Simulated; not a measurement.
# B8Ir6Sc2, PBE: a self-consistent calculation at fixed positions

Program: an electronic-structure code (development build), plane waves with its own PAW datasets. The cell is strained, with displaced atoms. It was generated, and needn't be a real material.

## Input

Lengths are in Å, energies in eV and positions fractional. Keys for the starting density, mixing and convergence are left out.

```yaml
crystal:
  lattice:
    - [7.615823, -0.185979, 0.020225]
    - [-3.968974, 6.696745, -0.18075]
    - [0.009189, -0.089519, 3.369473]
  atoms:
    - { symbol: B, position: [0.411845, 0.464103, 0.270344] }
    - { symbol: B, position: [0.949066, 0.410548, 0.737787] }
    - { symbol: B, position: [0.542563, 0.932672, 0.253987] }
    - { symbol: B, position: [0.600853, 0.532992, 0.732958] }
    - { symbol: B, position: [0.046081, 0.598554, 0.266595] }
    - { symbol: B, position: [0.443167, 0.052825, 0.78437] }
    - { symbol: Ir, position: [0.08281, 0.332531, 0.294165] }
    - { symbol: Ir, position: [0.733652, 0.073841, 0.760183] }
    - { symbol: Ir, position: [0.671055, 0.758046, 0.247643] }
    - { symbol: Ir, position: [0.934724, 0.692147, 0.77864] }
    - { symbol: Ir, position: [0.25451, 0.935055, 0.239698] }
    - { symbol: Ir, position: [0.332945, 0.269258, 0.739677] }
    - { symbol: Sc, position: [0.654136, 0.352831, 0.277798] }
    - { symbol: Sc, position: [0.336771, 0.655829, 0.769794] }
    - { symbol: B, position: [0.984414, 0.989966, 0.969746] }
    - { symbol: B, position: [0.000196, 0.995602, 0.485457] }
kpoints:
  mp_grid: { grid: [3, 3, 5], shift: [0.0, 0.5, 0.5] }
magnetization:
  spin_polarized: false
scf:
  occupations: { method: fermi_dirac }
  lower_state_search: "off"
hamiltonian:
  pseudopotentials: { kind: paw }
  xc: pbe
basis:
  ecutwfc: 420
```

## Result

- Free energy: -77137.6047 eV per cell, -4821.1003 eV per atom (its zero depends on the PAW datasets)
- Energy extrapolated to zero smearing: -77137.5690 eV per cell
- Valence electrons: 148
- k-points at the start of the run: 23
- Spin: not polarised

Electrons near each atom are the smooth valence density's integral over a sphere (radii in Å: B 1.15, Ir 1.40, Sc 1.40). The spheres may overlap, only waves up to 11 Å⁻¹ are summed, and the values aren't ionic charges.

| Atom | Electrons |
|---|---|
| B 1 | 3.47 |
| B 2 | 3.12 |
| B 3 | 3.34 |
| B 4 | 3.41 |
| B 5 | 3.12 |
| B 6 | 3.30 |
| Ir 7 | 16.41 |
| Ir 8 | 16.42 |
| Ir 9 | 16.54 |
| Ir 10 | 16.50 |
| Ir 11 | 16.53 |
| Ir 12 | 16.60 |
| Sc 13 | 10.01 |
| Sc 14 | 9.97 |
| B 15 | 3.30 |
| B 16 | 3.27 |

Long-wave Fourier components of the smooth valence density, as its integral over the cell times exp(-iG·r), in electrons:

| h k l | d, Å | Re | Im |
|---|---|---|---|
| 1 -1 0 | 6.733 | 6.94 | 0.24 |
| 0 1 0 | 6.591 | 2.88 | 1.14 |
| 1 0 0 | 6.455 | 0.61 | -1.40 |
| 1 -2 0 | 3.888 | -16.1 | -0.91 |
| 2 -1 0 | 3.804 | -14.1 | -2.14 |
| 1 1 0 | 3.728 | -14.9 | 4.58 |
| 2 -2 0 | 3.366 | -22.3 | -1.76 |
| 0 0 1 | 3.366 | -0.94 | 0.41 |
| 0 2 0 | 3.296 | -15.9 | 5.81 |
| 2 0 0 | 3.228 | -16.0 | -2.52 |
| 0 1 -1 | 3.063 | 0.50 | 6.75 |
| 1 -1 1 | 3.047 | 0.12 | -3.24 |
| 1 0 -1 | 3.013 | 1.59 | 0.91 |
| 1 -1 -1 | 2.976 | -2.63 | -1.95 |

This state isn't known to be the ground state.
